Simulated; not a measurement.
# Ti2Ca2N6, PBEsol +U: a self-consistent calculation at fixed positions

Program: an electronic-structure code (development build), plane waves with its own PAW datasets. The cell is a known structure type with other elements put in, at an estimated volume. It was generated, and needn't be a real material.

## Input

Lengths are in Å, energies in eV and positions fractional. Keys for the starting density, mixing and convergence are left out.

```yaml
crystal:
  lattice:
    - [2.41212359, -1.72563573, -4.36256344]
    - [0.0, 2.96582235, -4.36256344]
    - [3.35627622, 1.72563573, 4.36256344]
  atoms:
    - { symbol: Ti, position: [0.1553, 0.1553, 0.4659] }
    - { symbol: Ti, position: [0.8447, 0.8447, 0.5341] }
    - { symbol: Ca, position: [0.367, 0.367, 0.101] }
    - { symbol: Ca, position: [0.633, 0.633, 0.899] }
    - { symbol: "N", position: [0.553, 0.96, 0.713] }
    - { symbol: "N", position: [0.2, 0.553, 0.713] }
    - { symbol: "N", position: [0.96, 0.2, 0.713] }
    - { symbol: "N", position: [0.447, 0.04, 0.287] }
    - { symbol: "N", position: [0.8, 0.447, 0.287] }
    - { symbol: "N", position: [0.04, 0.8, 0.287] }
kpoints:
  mp_grid: { grid: [4, 4, 4], shift: [0.0, 0.0, 0.0] }
magnetization:
  spin_polarized: false
scf:
  occupations: { method: fermi_dirac }
hamiltonian:
  pseudopotentials: { kind: paw }
  xc: pbesol
  hubbard:
    projectors: all-electron-ortho-atomic
    sites: [{ species: Ti, l: d, u_eff: 1.04 }]
basis:
  ecutwfc: 420
```

## Result

- Free energy: -10805.9404 eV per cell, -1080.5940 eV per atom (its zero depends on the PAW datasets)
- Energy extrapolated to zero smearing: -10805.7903 eV per cell
- Valence electrons: 74
- k-points at the start of the run: 14
- Spin: not polarised

Electrons near each atom are the smooth valence density's integral over a sphere (radii in Å: Ti 1.40, Ca 1.40, N 1.02). The spheres may overlap, only waves up to 11 Å⁻¹ are summed, and the values aren't ionic charges.

| Atom | Electrons |
|---|---|
| Ti 1 | 12.32 |
| Ti 2 | 12.32 |
| Ca 3 | 8.92 |
| Ca 4 | 8.92 |
| N 5 | 4.77 |
| N 6 | 4.77 |
| N 7 | 4.77 |
| N 8 | 4.77 |
| N 9 | 4.77 |
| N 10 | 4.77 |

Eigenvalues of the Hubbard occupation matrices (for one spin):

- Ti 1 3d: 0.20 0.20 0.20 0.36 0.36
- Ti 2 3d: 0.20 0.20 0.20 0.36 0.36

Long-wave Fourier components of the smooth valence density, as its integral over the cell times exp(-iG·r), in electrons:

| h k l | d, Å | Re | Im |
|---|---|---|---|
| 0 0 1 | 4.899 | -12.3 | 0.00 |
| 1 1 -1 | 4.363 | 3.25 | 0.00 |
| 0 1 0 | 4.363 | 3.25 | 0.00 |
| 1 0 0 | 4.363 | 3.25 | 0.00 |
| 1 0 -1 | 3.880 | -11.3 | 0.00 |
| 0 1 -1 | 3.880 | -11.3 | 0.00 |
| 1 1 0 | 3.880 | -11.3 | 0.00 |
| 0 1 1 | 2.863 | -18.8 | 0.00 |
| 1 1 -2 | 2.863 | -18.8 | 0.00 |
| 1 0 1 | 2.863 | -18.8 | 0.00 |
| 2 1 -1 | 2.638 | 14.8 | 0.00 |
| 1 2 -1 | 2.638 | 14.8 | 0.00 |
| 1 -1 0 | 2.638 | 14.8 | 0.00 |
| 1 0 -2 | 2.472 | 6.15 | 0.00 |

This state isn't known to be the ground state.
